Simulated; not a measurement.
# Sb2, r2SCAN: a self-consistent calculation at fixed positions

Program: an electronic-structure code (development build), plane waves with its own PAW datasets. The cell is a known structure type with other elements put in, at an estimated volume. It was generated, and needn't be a real material.

## Input

Lengths are in Å, energies in eV and positions fractional. Keys for the starting density, mixing and convergence are left out.

```yaml
crystal:
  lattice:
    - [-3.271425, 0.0, 0.0]
    - [1.635712, 0.0, 5.262326]
    - [1.635712, 2.987025, 0.0]
  atoms:
    - { symbol: Sb, position: [0.0, 0.0, 0.0] }
    - { symbol: Sb, position: [0.25, 0.5, 0.5] }
kpoints:
  mp_grid: { grid: [6, 4, 6], shift: [0.0, 0.5, 0.0] }
magnetization:
  spin_polarized: false
scf:
  occupations: { method: methfessel_paxton, width: 0.0137 }
  lower_state_search: "off"
hamiltonian:
  pseudopotentials: { kind: paw }
  xc: r2scan
basis:
  ecutwfc: 500
```

## Result

- Free energy: -12997.3435 eV per cell, -6498.6717 eV per atom (its zero depends on the PAW datasets)
- Energy extrapolated to zero smearing: -12997.3435 eV per cell
- Valence electrons: 30
- k-points at the start of the run: 42
- Spin: not polarised

Electrons near each atom are the smooth valence density's integral over a sphere (radii in Å: Sb 1.40). The spheres may overlap, only waves up to 11 Å⁻¹ are summed, and the values aren't ionic charges.

| Atom | Electrons |
|---|---|
| Sb 1 | 13.00 |
| Sb 2 | 13.00 |

Long-wave Fourier components of the smooth valence density, as its integral over the cell times exp(-iG·r), in electrons:

| h k l | d, Å | Re | Im |
|---|---|---|---|
| 1 0 0 | 2.768 | 8.24 | -8.24 |
| 1 -1 0 | 2.768 | 8.24 | 8.24 |
| 1 -1 -1 | 2.768 | 8.24 | -8.24 |
| 1 0 -1 | 2.768 | 8.24 | 8.24 |
| 0 2 0 | 2.631 | 15.7 | 0.00 |
| 0 1 -1 | 2.598 | 15.5 | 0.00 |
| 0 1 1 | 2.598 | 15.5 | 0.00 |
| 1 1 0 | 2.221 | 6.55 | 6.55 |
| 1 1 -1 | 2.221 | 6.55 | -6.55 |
| 1 -2 0 | 2.221 | 6.54 | -6.54 |
| 1 -2 -1 | 2.221 | 6.54 | 6.54 |
| 1 2 0 | 1.697 | 4.73 | -4.73 |
| 1 2 -1 | 1.697 | 4.73 | 4.73 |
| 1 -3 0 | 1.697 | 4.73 | 4.73 |

This state isn't known to be the ground state.
